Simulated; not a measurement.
# Ba3Rb2Si4, ωPBEh: a self-consistent calculation at fixed positions

Program: an electronic-structure code (development build), plane waves with its own PAW datasets. The cell is a known structure type with other elements put in, then strained and with its atoms displaced. It was generated, and needn't be a real material.

## Input

Lengths are in Å, energies in eV and positions fractional. Keys for the starting density, mixing and convergence are left out.

```yaml
crystal:
  lattice:
    - [-0.121392, 4.915014, 0.161619]
    - [8.431072, -2.679905, -0.078647]
    - [2.72498, -0.308639, -7.073716]
  atoms:
    - { symbol: Ba, position: [0.102285, 0.270804, 0.410275] }
    - { symbol: Ba, position: [0.906591, 0.679361, 0.553078] }
    - { symbol: Ba, position: [0.947512, 0.018137, 0.029709] }
    - { symbol: Rb, position: [0.337713, 0.649453, 0.972471] }
    - { symbol: Rb, position: [0.660029, 0.354318, 0.060842] }
    - { symbol: Si, position: [0.213778, 0.441103, 0.767873] }
    - { symbol: Si, position: [0.813907, 0.580437, 0.2222] }
    - { symbol: Si, position: [0.484645, 0.000569, 0.730358] }
    - { symbol: Si, position: [0.538738, 0.027449, 0.315746] }
kpoints:
  mp_grid: { grid: [2, 1, 2], shift: [0, 0, 0] }
magnetization:
  spin_polarized: false
scf:
  occupations: { method: cold, width: 0.173 }
hamiltonian:
  pseudopotentials: { kind: paw }
  xc: wpbeh
basis:
  ecutwfc: 420
```

## Result

The hybrid ran on the mesh above. Its free energy and density were then corrected to a 4×3×3 mesh, by adding the change that a PBE run showed between the two meshes.

- Free energy: -26927.6494 eV per cell, -2991.9610 eV per atom (its zero depends on the PAW datasets)
- Valence electrons: 64
- k-points at the start of the run: 4
- Spin: not polarised

Electrons near each atom are the smooth valence density's integral over a sphere (radii in Å: Ba 1.40, Rb 1.40, Si 1.40). The spheres may overlap, only waves up to 11 Å⁻¹ are summed, and the values aren't ionic charges.

| Atom | Electrons |
|---|---|
| Ba 1 | 7.38 |
| Ba 2 | 7.40 |
| Ba 3 | 7.40 |
| Rb 4 | 7.65 |
| Rb 5 | 7.68 |
| Si 6 | 3.10 |
| Si 7 | 3.17 |
| Si 8 | 2.88 |
| Si 9 | 3.04 |

Long-wave Fourier components of the smooth valence density, as its integral over the cell times exp(-iG·r), in electrons:

| h k l | d, Å | Re | Im |
|---|---|---|---|
| 0 1 0 | 7.810 | -5.18 | -1.73 |
| 0 0 1 | 7.063 | 7.21 | -4.38 |
| 0 1 1 | 6.526 | -6.88 | -1.13 |
| 1 -1 0 | 4.710 | 0.57 | 1.82 |
| 1 0 0 | 4.645 | 5.80 | 1.89 |
| 0 1 -1 | 4.499 | 5.94 | 0.64 |
| 1 -1 -1 | 4.271 | 1.23 | 5.25 |
| 0 2 1 | 4.093 | 9.75 | 3.03 |
| 1 0 1 | 3.961 | -2.34 | -0.43 |
| 0 2 0 | 3.905 | 0.13 | -4.70 |
| 1 0 -1 | 3.806 | -11.1 | 2.49 |
| 0 1 2 | 3.762 | 0.86 | 3.01 |
| 1 -2 -1 | 3.691 | 17.2 | 0.80 |
| 1 -1 1 | 3.641 | -2.76 | 1.50 |

This state isn't known to be the ground state.
